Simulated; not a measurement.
# W2Be2B2, PBE: a self-consistent calculation at fixed positions

Program: an electronic-structure code (development build), plane waves with its own PAW datasets. The cell is a known structure type with other elements put in, at an estimated volume. It was generated, and needn't be a real material.

## Input

Lengths are in Å, energies in eV and positions fractional. Keys for the starting density, mixing and convergence are left out.

```yaml
crystal:
  lattice:
    - [2.988959, 0.0, 0.0]
    - [1.49448, -6.491155, 0.0]
    - [0.0, 0.0, -2.895974]
  atoms:
    - { symbol: W, position: [0.91002, 0.17996, 0.75] }
    - { symbol: W, position: [0.08998, 0.82004, 0.25] }
    - { symbol: Be, position: [0.30058, 0.39884, 0.25] }
    - { symbol: Be, position: [0.69942, 0.60116, 0.75] }
    - { symbol: B, position: [0.4645, 0.071, 0.25] }
    - { symbol: B, position: [0.5355, 0.929, 0.75] }
kpoints:
  mp_grid: { grid: [6, 3, 6], shift: [0.5, 0.5, 0.0] }
magnetization:
  spin_polarized: false
scf:
  occupations: { method: fermi_dirac, width: 0.0101 }
  lower_state_search: "off"
hamiltonian:
  pseudopotentials: { kind: paw }
  xc: pbe
basis:
  ecutwfc: 420
```

## Result

- Free energy: -21266.9251 eV per cell, -3544.4875 eV per atom (its zero depends on the PAW datasets)
- Energy extrapolated to zero smearing: -21266.9247 eV per cell
- Valence electrons: 38
- k-points at the start of the run: 36
- Spin: not polarised

Electrons near each atom are the smooth valence density's integral over a sphere (radii in Å: W 1.40, Be 1.31, B 1.15). The spheres may overlap, only waves up to 11 Å⁻¹ are summed, and the values aren't ionic charges.

| Atom | Electrons |
|---|---|
| W 1 | 13.26 |
| W 2 | 13.26 |
| Be 3 | 2.21 |
| Be 4 | 2.21 |
| B 5 | 3.98 |
| B 6 | 3.98 |

Long-wave Fourier components of the smooth valence density, as its integral over the cell times exp(-iG·r), in electrons:

| h k l | d, Å | Re | Im |
|---|---|---|---|
| 0 1 0 | 6.491 | 12.3 | 0.00 |
| 0 2 0 | 3.246 | -7.84 | 0.00 |
| 1 0 0 | 2.913 | 9.06 | 0.00 |
| 1 1 0 | 2.913 | 9.05 | 0.00 |
| 0 1 1 | 2.645 | 9.82 | 0.00 |
| 0 1 -1 | 2.645 | -9.82 | 0.00 |
| 1 2 0 | 2.459 | -2.42 | 0.00 |
| 1 -1 0 | 2.459 | -2.42 | 0.00 |
| 0 3 0 | 2.164 | -8.30 | 0.00 |
| 0 2 1 | 2.161 | 6.15 | 0.00 |
| 0 2 -1 | 2.161 | -6.15 | 0.00 |
| 1 0 1 | 2.054 | -4.73 | 0.00 |
| 1 0 -1 | 2.054 | 4.73 | 0.00 |
| 1 1 1 | 2.054 | 4.74 | 0.00 |

This state isn't known to be the ground state.
